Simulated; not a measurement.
# AgTl3, PBE: a self-consistent calculation at fixed positions

Program: an electronic-structure code (development build), plane waves with its own PAW datasets. The cell is a known structure type with other elements put in, at an estimated volume. It was generated, and needn't be a real material.

## Input

Lengths are in Å, energies in eV and positions fractional. Keys for the starting density, mixing and convergence are left out.

```yaml
crystal:
  lattice:
    - [5.200223, 0.0, 0.0]
    - [0.0, 5.200223, 0.0]
    - [0.0, 0.0, 4.53966]
  atoms:
    - { symbol: Ag, position: [0.0, 0.0, 0.0] }
    - { symbol: Tl, position: [0.5, 0.5, 0.0] }
    - { symbol: Tl, position: [0.0, 0.5, 0.5] }
    - { symbol: Tl, position: [0.5, 0.0, 0.5] }
kpoints:
  mp_grid: { grid: [4, 4, 4], shift: [0.0, 0.0, 0.5] }
magnetization:
  spin_polarized: false
scf:
  occupations: { method: cold, width: 0.0556 }
  lower_state_search: "off"
hamiltonian:
  pseudopotentials: { kind: paw }
  xc: pbe
basis:
  ecutwfc: 420
```

## Result

- Free energy: -41922.4324 eV per cell, -10480.6081 eV per atom (its zero depends on the PAW datasets)
- Energy extrapolated to zero smearing: -41922.4316 eV per cell
- Valence electrons: 58
- k-points at the start of the run: 12
- Spin: not polarised

Electrons near each atom are the smooth valence density's integral over a sphere (radii in Å: Ag 1.40, Tl 1.40). The spheres may overlap, only waves up to 11 Å⁻¹ are summed, and the values aren't ionic charges.

| Atom | Electrons |
|---|---|
| Ag 1 | 17.85 |
| Tl 2 | 11.21 |
| Tl 3 | 11.19 |
| Tl 4 | 11.19 |

Long-wave Fourier components of the smooth valence density, as its integral over the cell times exp(-iG·r), in electrons:

| h k l | d, Å | Re | Im |
|---|---|---|---|
| 0 1 0 | 5.200 | 6.17 | 0.00 |
| 1 0 0 | 5.200 | 6.17 | 0.00 |
| 0 0 1 | 4.540 | 6.17 | 0.00 |
| 1 1 0 | 3.677 | 6.01 | 0.00 |
| 1 -1 0 | 3.677 | 6.01 | 0.00 |
| 0 1 1 | 3.420 | 5.93 | 0.00 |
| 0 1 -1 | 3.420 | 5.93 | 0.00 |
| 1 0 1 | 3.420 | 5.93 | 0.00 |
| 1 0 -1 | 3.420 | 5.93 | 0.00 |
| 1 1 1 | 2.857 | 31.7 | 0.00 |
| 1 1 -1 | 2.857 | 31.7 | 0.00 |
| 1 -1 1 | 2.857 | 31.7 | 0.00 |
| 1 -1 -1 | 2.857 | 31.7 | 0.00 |
| 0 2 0 | 2.600 | 28.7 | 0.00 |

This state isn't known to be the ground state.
